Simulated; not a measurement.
# LiClO4Bi2, a composed functional: a self-consistent calculation at fixed positions

Program: an electronic-structure code (development build), plane waves with its own PAW datasets. The cell is a known structure type with other elements put in, at an estimated volume, with no exact symmetry. It was generated, and needn't be a real material.

## Input

Lengths are in Å, energies in eV and positions fractional. Keys for the starting density, mixing and convergence are left out.

```yaml
crystal:
  lattice:
    - [3.84738976, -0.01789021, -0.02352574]
    - [-0.01789021, 3.96165809, 0.06322747]
    - [-0.05430268, 0.14594252, 8.8439956]
  atoms:
    - { symbol: Li, position: [0.983388, 0.986112, 0.984991] }
    - { symbol: Cl, position: [0.000604, 0.04161, 0.487792] }
    - { symbol: O, position: [0.489909, 0.057963, 0.849016] }
    - { symbol: O, position: [0.949838, 0.560429, 0.844474] }
    - { symbol: O, position: [0.49515, 0.069945, 0.146151] }
    - { symbol: O, position: [0.965885, 0.425551, 0.150632] }
    - { symbol: Bi, position: [0.560454, 0.467541, 0.716913] }
    - { symbol: Bi, position: [0.550638, 0.477114, 0.300217] }
kpoints:
  mp_grid: { grid: [3, 3, 1], shift: [0, 0, 0] }
magnetization:
  spin_polarized: false
scf:
  occupations: { method: fermi_dirac }
hamiltonian:
  pseudopotentials: { kind: paw }
  xc:
    exchange: pbe
    correlation: pbe
    exx: { coeff: 0.323, omega: 0.172 }
basis:
  ecutwfc: 420
```

## Result

The hybrid ran on the mesh above. Its free energy and density were then corrected to a 5×5×2 mesh, by adding the change that a PBE run showed between the two meshes.

- Free energy: -28349.2573 eV per cell, -3543.6572 eV per atom (its zero depends on the PAW datasets)
- Valence electrons: 64
- k-points at the start of the run: 5
- Spin: not polarised

Electrons near each atom are the smooth valence density's integral over a sphere (radii in Å: Li 1.40, Cl 1.28, O 0.95, Bi 1.40). The spheres may overlap, only waves up to 11 Å⁻¹ are summed, and the values aren't ionic charges.

| Atom | Electrons |
|---|---|
| Li 1 | 2.67 |
| Cl 2 | 6.23 |
| O 3 | 5.60 |
| O 4 | 5.67 |
| O 5 | 5.44 |
| O 6 | 5.48 |
| Bi 7 | 13.04 |
| Bi 8 | 12.65 |

Long-wave Fourier components of the smooth valence density, as its integral over the cell times exp(-iG·r), in electrons:

| h k l | d, Å | Re | Im |
|---|---|---|---|
| 0 0 1 | 8.840 | 2.98 | 0.46 |
| 0 0 2 | 4.420 | -17.7 | 3.13 |
| 0 1 0 | 3.960 | -12.6 | -8.84 |
| 1 0 0 | 3.847 | -11.7 | 8.95 |
| 0 1 1 | 3.658 | -0.29 | -0.82 |
| 0 1 -1 | 3.571 | 5.92 | -0.21 |
| 1 0 -1 | 3.543 | 2.73 | 0.18 |
| 1 0 1 | 3.512 | 0.98 | -0.42 |
| 0 1 2 | 2.998 | 15.1 | 2.07 |
| 0 0 3 | 2.947 | -7.63 | -2.71 |
| 1 0 -2 | 2.919 | 17.5 | -4.38 |
| 0 1 -2 | 2.903 | 21.5 | 3.02 |
| 1 0 2 | 2.885 | 16.1 | -5.45 |
| 1 -1 0 | 2.772 | 2.47 | -11.6 |

This state isn't known to be the ground state.
